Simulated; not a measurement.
# La2Sn4Si2Li, PBE: a self-consistent calculation at fixed positions

Program: an electronic-structure code (development build), plane waves with its own PAW datasets. The cell is a known structure type with other elements put in, at an estimated volume. It was generated, and needn't be a real material.

## Input

Lengths are in Å, energies in eV and positions fractional. Keys for the starting density, mixing and convergence are left out.

```yaml
crystal:
  lattice:
    - [4.453771, 0.0, 0.0]
    - [2.226885, -11.315104, 0.0]
    - [0.0, 0.0, -4.694602]
  atoms:
    - { symbol: La, position: [0.16537, 0.66926, 0.0] }
    - { symbol: La, position: [0.83463, 0.33074, 0.0] }
    - { symbol: Sn, position: [0.05651, 0.88698, 0.5] }
    - { symbol: Sn, position: [0.94349, 0.11302, 0.5] }
    - { symbol: Sn, position: [0.4433, 0.1134, 0.0] }
    - { symbol: Sn, position: [0.5567, 0.8866, 0.0] }
    - { symbol: Si, position: [0.28647, 0.42706, 0.5] }
    - { symbol: Si, position: [0.71353, 0.57294, 0.5] }
    - { symbol: Li, position: [0.0, 0.0, 0.0] }
kpoints:
  mp_grid: { grid: [4, 2, 4], shift: [0.5, 0.5, 0.0] }
magnetization:
  spin_polarized: false
scf:
  occupations: { method: gaussian, width: 0.0741 }
  lower_state_search: "off"
hamiltonian:
  pseudopotentials: { kind: paw }
  xc: pbe
basis:
  ecutwfc: 420
```

## Result

- Free energy: -38075.2725 eV per cell, -4230.5858 eV per atom (its zero depends on the PAW datasets)
- Energy extrapolated to zero smearing: -38075.2685 eV per cell
- Valence electrons: 89
- k-points at the start of the run: 12
- Spin: not polarised

Electrons near each atom are the smooth valence density's integral over a sphere (radii in Å: La 1.40, Sn 1.40, Si 1.40, Li 1.40). The spheres may overlap, only waves up to 11 Å⁻¹ are summed, and the values aren't ionic charges.

| Atom | Electrons |
|---|---|
| La 1 | 8.14 |
| La 2 | 8.14 |
| Sn 3 | 12.38 |
| Sn 4 | 12.38 |
| Sn 5 | 12.42 |
| Sn 6 | 12.42 |
| Si 7 | 2.95 |
| Si 8 | 2.95 |
| Li 9 | 3.43 |

Long-wave Fourier components of the smooth valence density, as its integral over the cell times exp(-iG·r), in electrons:

| h k l | d, Å | Re | Im |
|---|---|---|---|
| 0 1 0 | 11.315 | 26.9 | 0.00 |
| 0 2 0 | 5.658 | 4.37 | 0.00 |
| 0 0 1 | 4.695 | 11.4 | 0.00 |
| 1 0 0 | 4.370 | 7.80 | 0.00 |
| 1 1 0 | 4.370 | 7.79 | 0.00 |
| 1 2 0 | 3.835 | -6.49 | 0.00 |
| 1 -1 0 | 3.835 | -6.51 | 0.00 |
| 0 3 0 | 3.772 | -8.34 | 0.00 |
| 0 2 1 | 3.613 | -5.44 | 0.00 |
| 0 2 -1 | 3.613 | -5.44 | 0.00 |
| 1 0 1 | 3.199 | -25.3 | 0.00 |
| 1 0 -1 | 3.199 | -25.3 | 0.00 |
| 1 1 1 | 3.199 | -25.3 | 0.00 |
| 1 1 -1 | 3.199 | -25.3 | 0.00 |

This state isn't known to be the ground state.
